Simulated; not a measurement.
# Tl4Pt2Sr2, r2SCAN: a self-consistent calculation at fixed positions

Program: an electronic-structure code (development build), plane waves with its own PAW datasets. The cell is a known structure type with other elements put in, at an estimated volume. It was generated, and needn't be a real material.

## Input

Lengths are in Å, energies in eV and positions fractional. Keys for the starting density, mixing and convergence are left out.

```yaml
crystal:
  lattice:
    - [4.465612, 0.0, 0.0]
    - [2.232806, -5.466799, 0.0]
    - [0.0, 0.0, -8.092929]
  atoms:
    - { symbol: Tl, position: [0.14675, 0.7065, 0.44842] }
    - { symbol: Tl, position: [0.85325, 0.2935, 0.94842] }
    - { symbol: Tl, position: [0.85325, 0.2935, 0.55158] }
    - { symbol: Tl, position: [0.14675, 0.7065, 0.05158] }
    - { symbol: Pt, position: [0.28169, 0.43662, 0.75] }
    - { symbol: Pt, position: [0.71831, 0.56338, 0.25] }
    - { symbol: Sr, position: [0.43484, 0.13032, 0.25] }
    - { symbol: Sr, position: [0.56516, 0.86968, 0.75] }
kpoints:
  mp_grid: { grid: [4, 4, 3], shift: [0.0, 0.0, 0.0] }
magnetization:
  spin_polarized: false
scf:
  occupations: { method: fermi_dirac }
  lower_state_search: "off"
hamiltonian:
  pseudopotentials: { kind: paw }
  xc: r2scan
basis:
  ecutwfc: 500
```

## Result

- Free energy: -78022.4217 eV per cell, -9752.8027 eV per atom (its zero depends on the PAW datasets)
- Energy extrapolated to zero smearing: -78022.3520 eV per cell
- Valence electrons: 108
- k-points at the start of the run: 14
- Spin: not polarised

Electrons near each atom are the smooth valence density's integral over a sphere (radii in Å: Tl 1.40, Pt 1.40, Sr 1.40). The spheres may overlap, only waves up to 11 Å⁻¹ are summed, and the values aren't ionic charges.

| Atom | Electrons |
|---|---|
| Tl 1 | 11.40 |
| Tl 2 | 11.40 |
| Tl 3 | 11.40 |
| Tl 4 | 11.40 |
| Pt 5 | 17.04 |
| Pt 6 | 17.04 |
| Sr 7 | 8.04 |
| Sr 8 | 8.04 |

Long-wave Fourier components of the smooth valence density, as its integral over the cell times exp(-iG·r), in electrons:

| h k l | d, Å | Re | Im |
|---|---|---|---|
| 0 1 0 | 5.467 | -29.6 | 0.00 |
| 0 1 1 | 4.530 | 13.2 | 0.00 |
| 0 1 -1 | 4.530 | -13.2 | 0.00 |
| 1 0 0 | 4.134 | 5.18 | 0.00 |
| 1 1 0 | 4.134 | 5.18 | 0.00 |
| 0 0 2 | 4.046 | -10.9 | 0.00 |
| 1 0 1 | 3.682 | 12.2 | 0.00 |
| 1 0 -1 | 3.682 | -12.2 | 0.00 |
| 1 1 1 | 3.682 | -12.2 | 0.00 |
| 1 1 -1 | 3.682 | 12.2 | 0.00 |
| 0 1 2 | 3.252 | 8.35 | 0.00 |
| 0 1 -2 | 3.252 | 8.35 | 0.00 |
| 1 0 2 | 2.892 | 25.2 | 0.00 |
| 1 0 -2 | 2.892 | 25.2 | 0.00 |

This state isn't known to be the ground state.
